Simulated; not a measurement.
# Sb4Tl2S4, PBE with spin-orbit coupling: a self-consistent calculation at fixed positions

Program: an electronic-structure code (development build), plane waves with its own PAW datasets. The cell is a known structure type with other elements put in, at an estimated volume. It was generated, and needn't be a real material.

## Input

Lengths are in Å, energies in eV and positions fractional. Keys for the starting density, mixing and convergence are left out.

```yaml
crystal:
  lattice:
    - [0.0, 4.029616, 0.0]
    - [5.470873, -2.014808, 0.0]
    - [-0.048001, 2.014808, -11.498135]
  atoms:
    - { symbol: Sb, position: [0.9548, 0.7341, 0.8245] }
    - { symbol: Sb, position: [0.0452, 0.2659, 0.1755] }
    - { symbol: Sb, position: [0.8119, 0.2259, 0.6021] }
    - { symbol: Sb, position: [0.1881, 0.7741, 0.3979] }
    - { symbol: Tl, position: [0.3942, 0.7728, 0.9844] }
    - { symbol: Tl, position: [0.6058, 0.2272, 0.0156] }
    - { symbol: S, position: [0.2114, 0.1852, 0.7624] }
    - { symbol: S, position: [0.7886, 0.8148, 0.2376] }
    - { symbol: S, position: [0.5937, 0.779, 0.5916] }
    - { symbol: S, position: [0.4063, 0.221, 0.4084] }
kpoints:
  mp_grid: { grid: [5, 4, 2], shift: [0.5, 0.0, 0.0] }
magnetization:
  noncollinear: true
  spin_orbit: true
scf:
  occupations: { method: fermi_dirac }
hamiltonian:
  pseudopotentials: { kind: paw_fr }
  xc: pbe
basis:
  ecutwfc: 420
```

## Result

- Free energy: -52514.1127 eV per cell, -5251.4113 eV per atom (its zero depends on the PAW datasets)
- Energy extrapolated to zero smearing: -52514.0373 eV per cell
- Valence electrons: 110
- k-points at the start of the run: 22
- Spin: spinor wavefunctions, with every site's spin moment under 0.01 μB

Electrons near each atom are the smooth valence density's integral over a sphere (radii in Å: Sb 1.40, Tl 1.40, S 1.32). The spheres may overlap, only waves up to 11 Å⁻¹ are summed, and the values aren't ionic charges.

| Atom | Electrons |
|---|---|
| Sb 1 | 13.07 |
| Sb 2 | 13.07 |
| Sb 3 | 12.90 |
| Sb 4 | 12.90 |
| Tl 5 | 11.53 |
| Tl 6 | 11.53 |
| S 7 | 5.22 |
| S 8 | 5.22 |
| S 9 | 5.23 |
| S 10 | 5.23 |

Long-wave Fourier components of the smooth valence density, as its integral over the cell times exp(-iG·r), in electrons:

| h k l | d, Å | Re | Im |
|---|---|---|---|
| 0 0 1 | 11.498 | 5.95 | 0.00 |
| 0 0 2 | 5.749 | 7.57 | 0.00 |
| 0 1 0 | 5.471 | 9.60 | 0.00 |
| 0 1 -1 | 4.948 | 3.64 | 0.00 |
| 0 1 1 | 4.932 | -8.01 | 0.00 |
| 0 1 -2 | 3.971 | 35.2 | 0.00 |
| 0 1 2 | 3.955 | -30.4 | 0.00 |
| 0 0 3 | 3.833 | 2.40 | 0.00 |
| 1 0 0 | 3.732 | 10.2 | 0.00 |
| 1 -1 1 | 3.732 | 10.2 | 0.00 |
| 1 0 1 | 3.730 | -16.3 | 0.00 |
| 1 -1 0 | 3.730 | -16.3 | 0.00 |
| 1 0 -1 | 3.393 | 5.19 | 0.00 |
| 1 -1 2 | 3.393 | 5.18 | 0.00 |

This state isn't known to be the ground state.
